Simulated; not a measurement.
# Si2LaPt2, a composed functional: a self-consistent calculation at fixed positions

Program: an electronic-structure code (development build), plane waves with its own PAW datasets. The cell is a slab in vacuum. It was generated, and needn't be a real material.

## Input

Lengths are in Å, energies in eV and positions fractional. Keys for the starting density, mixing and convergence are left out.

```yaml
crystal:
  lattice:
    - [4.452805, 0.0, 0.0]
    - [-2.40569, -5.446776, 0.0]
    - [0.0, 0.0, 16.252619]
  atoms:
    - { symbol: Si, position: [0.762698, 0.55476, 0.216694] }
    - { symbol: Si, position: [0.36508, 0.790733, 0.042643] }
    - { symbol: La, position: [0.078045, 0.171608, 0.12192] }
    - { symbol: Pt, position: [0.344508, 0.722282, 0.173771] }
    - { symbol: Pt, position: [0.752717, 0.57859, 0.051643] }
kpoints:
  mp_grid: { grid: [5, 4, 1], shift: [0.5, 0.0, 0.0] }
magnetization:
  spin_polarized: false
scf:
  occupations: { method: fermi_dirac }
  lower_state_search: "off"
hamiltonian:
  pseudopotentials: { kind: paw }
  xc: { exchange: r2scan, correlation: pbe }
basis:
  ecutwfc: 500
```

## Result

- Free energy: -32611.7061 eV per cell, -6522.3412 eV per atom (its zero depends on the PAW datasets)
- Energy extrapolated to zero smearing: -32611.6252 eV per cell
- Valence electrons: 55
- k-points at the start of the run: 11
- Spin: not polarised

Electrons near each atom are the smooth valence density's integral over a sphere (radii in Å: Si 1.40, La 1.40, Pt 1.40). The spheres may overlap, only waves up to 11 Å⁻¹ are summed, and the values aren't ionic charges.

| Atom | Electrons |
|---|---|
| Si 1 | 3.13 |
| Si 2 | 3.66 |
| La 3 | 8.06 |
| Pt 4 | 17.19 |
| Pt 5 | 16.94 |

Long-wave Fourier components of the smooth valence density, as its integral over the cell times exp(-iG·r), in electrons:

| h k l | d, Å | Re | Im |
|---|---|---|---|
| 0 0 1 | 16.253 | 37.0 | -33.3 |
| 0 0 2 | 8.126 | 3.89 | -36.1 |
| 0 1 0 | 5.447 | -14.5 | 19.3 |
| 0 0 3 | 5.418 | -11.4 | -16.1 |
| 0 1 1 | 5.165 | 1.33 | 18.0 |
| 0 1 -1 | 5.165 | -23.7 | 5.24 |
| 0 1 2 | 4.524 | 5.25 | 5.44 |
| 0 1 -2 | 4.524 | -17.3 | -8.82 |
| 1 -1 0 | 4.168 | 0.04 | -0.41 |
| 1 0 0 | 4.073 | -3.46 | 0.01 |
| 0 0 4 | 4.063 | -4.85 | -1.07 |
| 1 -1 1 | 4.037 | 8.39 | -0.99 |
| 1 -1 -1 | 4.037 | -1.83 | -7.62 |
| 1 0 1 | 3.951 | -6.81 | 7.99 |

This state isn't known to be the ground state.
